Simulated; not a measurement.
# CH4, r2SCAN: a self-consistent calculation at fixed positions

Program: an electronic-structure code (development build), plane waves with its own PAW datasets. The system is an isolated atom, molecule or cluster in a periodic box.

## Input

Lengths are in Å, energies in eV and positions fractional. Keys for the starting density, mixing and convergence are left out.

```yaml
crystal:
  lattice:
    - [9.363725, 0.0, 0.0]
    - [0.0, 9.26212, 0.0]
    - [0.0, 0.0, 9.401998]
  atoms:
    - { symbol: C, position: [0.515053235, 0.493965614, 0.525967555] }
    - { symbol: H, position: [0.505931733, 0.454482143, 0.41543613] }
    - { symbol: H, position: [0.545448619, 0.421710093, 0.58456387] }
    - { symbol: H, position: [0.417134156, 0.533173055, 0.558440795] }
    - { symbol: H, position: [0.582865844, 0.578289907, 0.516047936] }
kpoints:
  mp_grid: { grid: [1, 1, 1], shift: [0.0, 0.0, 0.0] }
magnetization:
  spin_polarized: false
scf:
  occupations: { method: fermi_dirac }
  lower_state_search: "off"
hamiltonian:
  pseudopotentials: { kind: paw }
  xc: r2scan
basis:
  ecutwfc: 500
```

## Result

- Free energy: -315.7599 eV per cell, -63.1520 eV per atom (its zero depends on the PAW datasets)
- Energy extrapolated to zero smearing: -315.7599 eV per cell
- Valence electrons: 8
- k-points at the start of the run: 1
- Spin: not polarised

Electrons near each atom are the smooth valence density's integral over a sphere (radii in Å: C 1.06, H 0.66). The spheres may overlap, only waves up to 11 Å⁻¹ are summed, and the values aren't ionic charges.

| Atom | Electrons |
|---|---|
| C 1 | 4.96 |
| H 2 | 0.86 |
| H 3 | 1.14 |
| H 4 | 0.95 |
| H 5 | 0.98 |

Long-wave Fourier components of the smooth valence density, as its integral over the cell times exp(-iG·r), in electrons:

| h k l | d, Å | Re | Im |
|---|---|---|---|
| 0 0 1 | 9.402 | -7.25 | 1.05 |
| 1 0 0 | 9.364 | -7.32 | 0.66 |
| 0 1 0 | 9.262 | -7.34 | -0.22 |
| 1 0 1 | 6.635 | 6.58 | -1.55 |
| 1 0 -1 | 6.635 | 6.70 | 0.32 |
| 0 1 1 | 6.598 | 6.66 | -0.82 |
| 0 1 -1 | 6.598 | 6.67 | 1.09 |
| 1 1 0 | 6.585 | 6.74 | -0.30 |
| 1 -1 0 | 6.585 | 6.70 | -0.82 |
| 1 1 1 | 5.394 | -6.07 | 1.24 |
| 1 1 -1 | 5.394 | -6.16 | -0.57 |
| 1 -1 1 | 5.394 | -6.07 | 1.50 |
| 1 -1 -1 | 5.394 | -6.15 | -0.08 |
| 0 0 2 | 4.701 | 5.40 | -1.77 |

This state isn't known to be the ground state.
